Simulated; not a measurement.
# Br, PBE: a self-consistent calculation at fixed positions

Program: an electronic-structure code (development build), plane waves with its own PAW datasets. The system is an isolated atom, molecule or cluster in a periodic box.

## Input

Lengths are in Å, energies in eV and positions fractional. Keys for the starting density, mixing and convergence are left out.

```yaml
crystal:
  lattice:
    - [9.694728, 0.0, 0.0]
    - [0.0, 8.923119, 0.0]
    - [0.0, 0.0, 6.915858]
  atoms:
    - { symbol: Br, position: [0.283685, 0.541668, 0.368321] }
kpoints:
  mp_grid: { grid: [1, 1, 1], shift: [0.0, 0.0, 0.0] }
magnetization:
  spin_polarized: false
scf:
  occupations: { method: fermi_dirac }
  lower_state_search: "off"
hamiltonian:
  pseudopotentials: { kind: paw }
  xc: pbe
basis:
  ecutwfc: 420
```

## Result

- Free energy: -2781.8155 eV per cell, -2781.8155 eV per atom (its zero depends on the PAW datasets)
- Energy extrapolated to zero smearing: -2781.6803 eV per cell
- Valence electrons: 7
- k-points at the start of the run: 1
- Spin: not polarised

Electrons near each atom are the smooth valence density's integral over a sphere (radii in Å: Br 1.40). The spheres may overlap, only waves up to 11 Å⁻¹ are summed, and the values aren't ionic charges.

| Atom | Electrons |
|---|---|
| Br 1 | 5.71 |

Long-wave Fourier components of the smooth valence density, as its integral over the cell times exp(-iG·r), in electrons:

| h k l | d, Å | Re | Im |
|---|---|---|---|
| 1 0 0 | 9.695 | -1.34 | -6.25 |
| 0 1 0 | 8.923 | -6.08 | 1.63 |
| 0 0 1 | 6.916 | -3.97 | -4.32 |
| 1 1 0 | 6.566 | 2.62 | 5.12 |
| 1 -1 0 | 6.566 | -0.29 | 5.74 |
| 1 0 1 | 5.630 | -3.10 | 4.38 |
| 1 0 -1 | 5.630 | 4.62 | 2.72 |
| 0 1 1 | 5.466 | 4.45 | 2.83 |
| 0 1 -1 | 5.466 | 2.45 | -4.68 |
| 2 0 0 | 4.847 | -4.45 | 2.01 |
| 1 1 1 | 4.761 | 1.67 | -4.53 |
| 1 1 -1 | 4.761 | -4.65 | -1.29 |
| 1 -1 1 | 4.761 | 3.72 | -3.08 |
| 1 -1 -1 | 4.761 | -3.39 | -3.44 |

This state isn't known to be the ground state.
